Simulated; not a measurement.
# SiNb, a composed functional: a self-consistent calculation at fixed positions

Program: an electronic-structure code (development build), plane waves with its own PAW datasets. The system is an isolated atom, molecule or cluster in a periodic box.

## Input

Lengths are in Å, energies in eV and positions fractional. Keys for the starting density, mixing and convergence are left out.

```yaml
crystal:
  lattice:
    - [10.956644, 0.0, 0.0]
    - [0.0, 12.114375, 0.0]
    - [0.0, 0.0, 12.062835]
  atoms:
    - { symbol: Si, position: [0.526242, 0.163168, 0.371625] }
    - { symbol: Nb, position: [0.442652, 0.44535, 0.492918] }
kpoints:
  mp_grid: { grid: [1, 1, 1], shift: [0.0, 0.0, 0.0] }
magnetization:
  spin_polarized: false
scf:
  occupations: { method: fermi_dirac, width: 0.0497 }
  lower_state_search: "off"
hamiltonian:
  pseudopotentials: { kind: paw }
  xc: { exchange: r2scan, correlation: pbesol }
basis:
  ecutwfc: 500
```

## Result

- Free energy: -5198.1630 eV per cell, -2599.0815 eV per atom (its zero depends on the PAW datasets)
- Energy extrapolated to zero smearing: -5198.1065 eV per cell
- Valence electrons: 17
- k-points at the start of the run: 1
- Spin: not polarised

Electrons near each atom are the smooth valence density's integral over a sphere (radii in Å: Si 1.40, Nb 1.40). The spheres may overlap, only waves up to 11 Å⁻¹ are summed, and the values aren't ionic charges.

| Atom | Electrons |
|---|---|
| Si 1 | 2.52 |
| Nb 2 | 10.89 |

Long-wave Fourier components of the smooth valence density, as its integral over the cell times exp(-iG·r), in electrons:

| h k l | d, Å | Re | Im |
|---|---|---|---|
| 0 1 0 | 12.114 | -9.68 | -7.45 |
| 0 0 1 | 12.063 | -14.8 | -3.24 |
| 1 0 0 | 10.957 | -15.0 | -3.63 |
| 0 1 1 | 8.548 | 7.60 | 5.38 |
| 0 1 -1 | 8.548 | 12.0 | 6.70 |
| 1 1 0 | 8.126 | 7.47 | 10.7 |
| 1 -1 0 | 8.126 | 9.48 | -2.50 |
| 1 0 1 | 8.111 | 13.2 | 6.54 |
| 1 0 -1 | 8.111 | 12.9 | 0.71 |
| 1 1 1 | 6.739 | -5.15 | -8.78 |
| 1 1 -1 | 6.739 | -9.92 | -9.57 |
| 1 -1 1 | 6.739 | -11.3 | 2.37 |
| 1 -1 -1 | 6.739 | -8.12 | 0.70 |
| 0 2 0 | 6.057 | 6.93 | 4.59 |

A later search on this cell and these settings reached a state 22 meV per atom lower, so the state above isn't the ground state.
